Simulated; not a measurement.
# IrIn2, a composed functional: a self-consistent calculation at fixed positions

Program: an electronic-structure code (development build), plane waves with its own PAW datasets. The cell is a known structure type with other elements put in, at an estimated volume. It was generated, and needn't be a real material.

## Input

Lengths are in Å, energies in eV and positions fractional. Keys for the starting density, mixing and convergence are left out.

```yaml
crystal:
  lattice:
    - [3.33875062, 2.04672032, 0.0]
    - [3.33875062, -2.04672032, 0.0]
    - [-0.00328782, 0.0, -4.70834036]
  atoms:
    - { symbol: Ir, position: [0.0, 0.0, 0.0] }
    - { symbol: In, position: [0.6879, 0.6879, 0.7111] }
    - { symbol: In, position: [0.3121, 0.3121, 0.2889] }
kpoints:
  mp_grid: { grid: [5, 5, 4], shift: [0.5, 0.5, 0.0] }
magnetization:
  spin_polarized: false
scf:
  occupations: { method: fermi_dirac, width: 0.0816 }
  lower_state_search: "off"
hamiltonian:
  pseudopotentials: { kind: paw }
  xc:
    exchange: { pbe: { weight: 1.0, kappa: 0.846, mu: 0.1267 } }
    correlation: lda
basis:
  ecutwfc: 420
```

## Result

- Free energy: -23027.9949 eV per cell, -7675.9983 eV per atom (its zero depends on the PAW datasets)
- Energy extrapolated to zero smearing: -23027.9783 eV per cell
- Valence electrons: 43
- k-points at the start of the run: 33
- Spin: not polarised

Electrons near each atom are the smooth valence density's integral over a sphere (radii in Å: Ir 1.40, In 1.40). The spheres may overlap, only waves up to 11 Å⁻¹ are summed, and the values aren't ionic charges.

| Atom | Electrons |
|---|---|
| Ir 1 | 16.14 |
| In 2 | 11.64 |
| In 3 | 11.64 |

Long-wave Fourier components of the smooth valence density, as the integral over the cell of the density times exp(-iG·r), in electrons:

| h k l | d, Å | Re | Im |
|---|---|---|---|
| 0 0 1 | 4.708 | 8.76 | 0.00 |
| 0 1 0 | 3.490 | 5.01 | 0.00 |
| 1 0 0 | 3.490 | 5.01 | 0.00 |
| 1 1 0 | 3.339 | -0.62 | 0.00 |
| 0 1 -1 | 2.804 | 23.3 | 0.00 |
| 1 0 -1 | 2.804 | 23.3 | 0.00 |
| 0 1 1 | 2.803 | -2.11 | 0.00 |
| 1 0 1 | 2.803 | -2.11 | 0.00 |
| 1 1 -1 | 2.724 | 1.98 | 0.00 |
| 1 1 1 | 2.723 | 20.7 | 0.00 |
| 0 0 2 | 2.354 | -2.98 | 0.00 |
| 1 -1 0 | 2.047 | 15.7 | 0.00 |
| 1 2 0 | 1.955 | 13.9 | 0.00 |
| 2 1 0 | 1.955 | 13.9 | 0.00 |

This state isn't known to be the ground state.
